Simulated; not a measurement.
# Cu2Fe2Se4, B3LYP: a self-consistent calculation at fixed positions

Program: an electronic-structure code (development build), plane waves with its own PAW datasets. The cell is a known structure type with other elements put in, at an estimated volume. It was generated, and needn't be a real material.

## Input

Lengths are in Å, energies in eV and positions fractional. Keys for the starting density, mixing and convergence are left out.

```yaml
crystal:
  lattice:
    - [0.0, 5.409558, 0.0]
    - [5.409558, 0.0, 0.0]
    - [2.704779, 2.704779, -5.307415]
  atoms:
    - { symbol: Cu, position: [0.0, 0.0, 0.0] }
    - { symbol: Cu, position: [0.75, 0.25, 0.5] }
    - { symbol: Fe, position: [0.5, 0.5, 0.0] }
    - { symbol: Fe, position: [0.25, 0.75, 0.5] }
    - { symbol: Se, position: [0.375, 0.37562, 0.75] }
    - { symbol: Se, position: [0.62438, 0.125, 0.25] }
    - { symbol: Se, position: [0.875, 0.87438, 0.75] }
    - { symbol: Se, position: [0.12562, 0.625, 0.25] }
kpoints:
  mp_grid: { grid: [2, 2, 2], shift: [0, 0, 0] }
magnetization:
  spin_polarized: false
scf:
  occupations: { method: fermi_dirac }
hamiltonian:
  pseudopotentials: { kind: paw }
  xc: b3lyp
basis:
  ecutwfc: 420
```

## Result

The hybrid ran on the mesh above. Its free energy and density were then corrected to a 4×4×4 mesh, by adding the change that a BLYP run showed between the two meshes.

- Free energy: -44152.3112 eV per cell, -5519.0389 eV per atom (its zero depends on the PAW datasets)
- Valence electrons: 134
- k-points at the start of the run: 4
- Spin: not polarised

Electrons near each atom are the smooth valence density's integral over a sphere (radii in Å: Cu 1.40, Fe 1.40, Se 1.40). The spheres may overlap, only waves up to 11 Å⁻¹ are summed, and the values aren't ionic charges.

| Atom | Electrons |
|---|---|
| Cu 1 | 18.90 |
| Cu 2 | 18.90 |
| Fe 3 | 15.84 |
| Fe 4 | 15.84 |
| Se 5 | 15.31 |
| Se 6 | 15.31 |
| Se 7 | 15.31 |
| Se 8 | 15.31 |

Long-wave Fourier components of the smooth valence density, as the integral over the cell of the density times exp(-iG·r), in electrons:

| h k l | d, Å | Re | Im |
|---|---|---|---|
| 0 1 0 | 4.820 | 3.06 | -3.06 |
| 0 1 1 | 4.820 | 3.06 | 3.06 |
| 1 0 0 | 4.820 | 3.06 | 3.06 |
| 1 0 1 | 4.820 | 3.06 | -3.06 |
| 1 1 0 | 3.103 | 53.0 | 44.5 |
| 1 1 2 | 3.103 | 53.0 | -44.5 |
| 1 -1 1 | 3.103 | 53.0 | 44.5 |
| 1 -1 -1 | 3.103 | 53.0 | -44.5 |
| 0 1 2 | 2.961 | 3.28 | -3.28 |
| 0 1 -1 | 2.961 | 3.28 | 3.28 |
| 1 0 2 | 2.961 | 3.28 | 3.28 |
| 1 0 -1 | 2.961 | 3.28 | -3.28 |
| 0 2 1 | 2.705 | 8.77 | 0.00 |
| 2 0 1 | 2.705 | 8.77 | 0.00 |

This state isn't known to be the ground state. Spin polarisation was switched off, and a magnetic state may lie much lower.
